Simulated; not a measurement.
# Cu2H2O8, r2SCAN: a self-consistent calculation at fixed positions

Program: an electronic-structure code (development build), plane waves with its own PAW datasets. The cell is a known structure type with other elements put in, at an estimated volume. It was generated, and needn't be a real material.

## Input

Lengths are in Å, energies in eV and positions fractional. Keys for the starting density, mixing and convergence are left out.

```yaml
crystal:
  lattice:
    - [4.53801665, 0.0, 0.0]
    - [0.0, 5.2907422, 0.0]
    - [-0.11971417, 0.0, 4.57164574]
  atoms:
    - { symbol: Cu, position: [0.5, 0.6977, 0.25] }
    - { symbol: Cu, position: [0.5, 0.3023, 0.75] }
    - { symbol: H, position: [0.0, 0.1785, 0.25] }
    - { symbol: H, position: [0.0, 0.8215, 0.75] }
    - { symbol: O, position: [0.203, 0.098, 0.949] }
    - { symbol: O, position: [0.797, 0.098, 0.551] }
    - { symbol: O, position: [0.797, 0.902, 0.051] }
    - { symbol: O, position: [0.203, 0.902, 0.449] }
    - { symbol: O, position: [0.242, 0.372, 0.383] }
    - { symbol: O, position: [0.758, 0.372, 0.117] }
    - { symbol: O, position: [0.758, 0.628, 0.617] }
    - { symbol: O, position: [0.242, 0.628, 0.883] }
kpoints:
  mp_grid: { grid: [4, 4, 4], shift: [0.0, 0.0, 0.5] }
magnetization:
  spin_polarized: false
scf:
  occupations: { method: fermi_dirac }
  lower_state_search: "off"
hamiltonian:
  pseudopotentials: { kind: paw }
  xc: r2scan
basis:
  ecutwfc: 500
```

## Result

- Free energy: -17810.0057 eV per cell, -1484.1671 eV per atom (its zero depends on the PAW datasets)
- Energy extrapolated to zero smearing: -17809.7718 eV per cell
- Valence electrons: 88
- k-points at the start of the run: 24
- Spin: not polarised

Electrons near each atom are the smooth valence density's integral over a sphere (radii in Å: Cu 1.40, H 0.66, O 0.95). The spheres may overlap, only waves up to 11 Å⁻¹ are summed, and the values aren't ionic charges.

| Atom | Electrons |
|---|---|
| Cu 1 | 18.69 |
| Cu 2 | 18.69 |
| H 3 | 0.39 |
| H 4 | 0.39 |
| O 5 | 5.30 |
| O 6 | 5.30 |
| O 7 | 5.30 |
| O 8 | 5.30 |
| O 9 | 5.35 |
| O 10 | 5.35 |
| O 11 | 5.35 |
| O 12 | 5.35 |

Long-wave Fourier components of the smooth valence density, as its integral over the cell times exp(-iG·r), in electrons:

| h k l | d, Å | Re | Im |
|---|---|---|---|
| 0 1 0 | 5.291 | -7.75 | 0.00 |
| 1 0 0 | 4.537 | -24.4 | 0.00 |
| 0 1 1 | 3.459 | 22.1 | 0.00 |
| 0 1 -1 | 3.459 | -22.1 | 0.00 |
| 1 1 0 | 3.444 | 13.9 | 0.00 |
| 1 -1 0 | 3.444 | 13.9 | 0.00 |
| 1 1 -1 | 2.777 | 26.5 | 0.00 |
| 1 -1 -1 | 2.777 | -26.5 | 0.00 |
| 1 1 1 | 2.725 | -25.9 | 0.00 |
| 1 -1 1 | 2.725 | 25.9 | 0.00 |
| 0 2 0 | 2.645 | -17.3 | 0.00 |
| 0 2 1 | 2.290 | -2.41 | 0.00 |
| 0 2 -1 | 2.290 | 2.41 | 0.00 |
| 0 0 2 | 2.286 | -13.1 | 0.00 |

This state isn't known to be the ground state.
